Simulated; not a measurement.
# Hg2F4S, PBE: a self-consistent calculation at fixed positions

Program: an electronic-structure code (development build), plane waves with its own PAW datasets. The cell is a crystal's, with a point defect. It was generated, and needn't be a real material.

## Input

Lengths are in Å, energies in eV and positions fractional. Keys for the starting density, mixing and convergence are left out.

```yaml
crystal:
  lattice:
    - [-2.970886, 5.853491, 2.921996]
    - [2.991722, 0.015459, 2.911914]
    - [2.958337, 2.896048, 0.048845]
  atoms:
    - { symbol: Hg, position: [0.022382, 0.049908, 0.013307] }
    - { symbol: Hg, position: [0.488443, 0.547586, 0.031958] }
    - { symbol: F, position: [0.1314, 0.430057, 0.222778] }
    - { symbol: F, position: [0.614232, 0.899529, 0.253259] }
    - { symbol: F, position: [0.326771, 0.148965, 0.728504] }
    - { symbol: F, position: [0.871242, 0.607013, 0.78897] }
    - { symbol: S, position: [0.789011, 0.275034, 0.594168] }
kpoints:
  mp_grid: { grid: [3, 5, 5], shift: [0.0, 0.5, 0.5] }
magnetization:
  spin_polarized: false
scf:
  occupations: { method: fermi_dirac }
  lower_state_search: "off"
hamiltonian:
  pseudopotentials: { kind: paw }
  xc: pbe
basis:
  ecutwfc: 420
```

## Result

- Free energy: -31755.6645 eV per cell, -4536.5235 eV per atom (its zero depends on the PAW datasets)
- Energy extrapolated to zero smearing: -31755.6152 eV per cell
- Valence electrons: 74
- k-points at the start of the run: 38
- Spin: not polarised

Electrons near each atom are the smooth valence density's integral over a sphere (radii in Å: Hg 1.40, F 0.96, S 1.32). The spheres may overlap, only waves up to 11 Å⁻¹ are summed, and the values aren't ionic charges.

| Atom | Electrons |
|---|---|
| Hg 1 | 18.48 |
| Hg 2 | 18.27 |
| F 3 | 6.64 |
| F 4 | 6.61 |
| F 5 | 6.67 |
| F 6 | 6.62 |
| S 7 | 4.98 |

Long-wave Fourier components of the smooth valence density, as its integral over the cell times exp(-iG·r), in electrons:

| h k l | d, Å | Re | Im |
|---|---|---|---|
| 1 0 0 | 6.774 | 2.08 | -0.59 |
| 0 1 1 | 3.579 | 2.39 | 4.30 |
| 0 1 0 | 3.494 | -2.17 | -3.40 |
| 1 0 1 | 3.481 | 0.30 | -0.82 |
| 1 1 1 | 3.403 | 25.4 | -9.93 |
| 2 0 0 | 3.387 | 20.8 | -1.38 |
| 1 -1 0 | 3.378 | 22.2 | 7.80 |
| 0 0 1 | 3.327 | 25.6 | -2.29 |
| 1 -1 -1 | 2.970 | 3.41 | 6.44 |
| 2 0 1 | 2.907 | 4.75 | -10.6 |
| 1 1 0 | 2.889 | 3.97 | -7.95 |
| 2 -1 0 | 2.702 | -1.18 | -9.96 |
| 2 1 1 | 2.690 | -4.72 | -7.57 |
| 1 0 -1 | 2.656 | 2.30 | -6.16 |

This state isn't known to be the ground state.
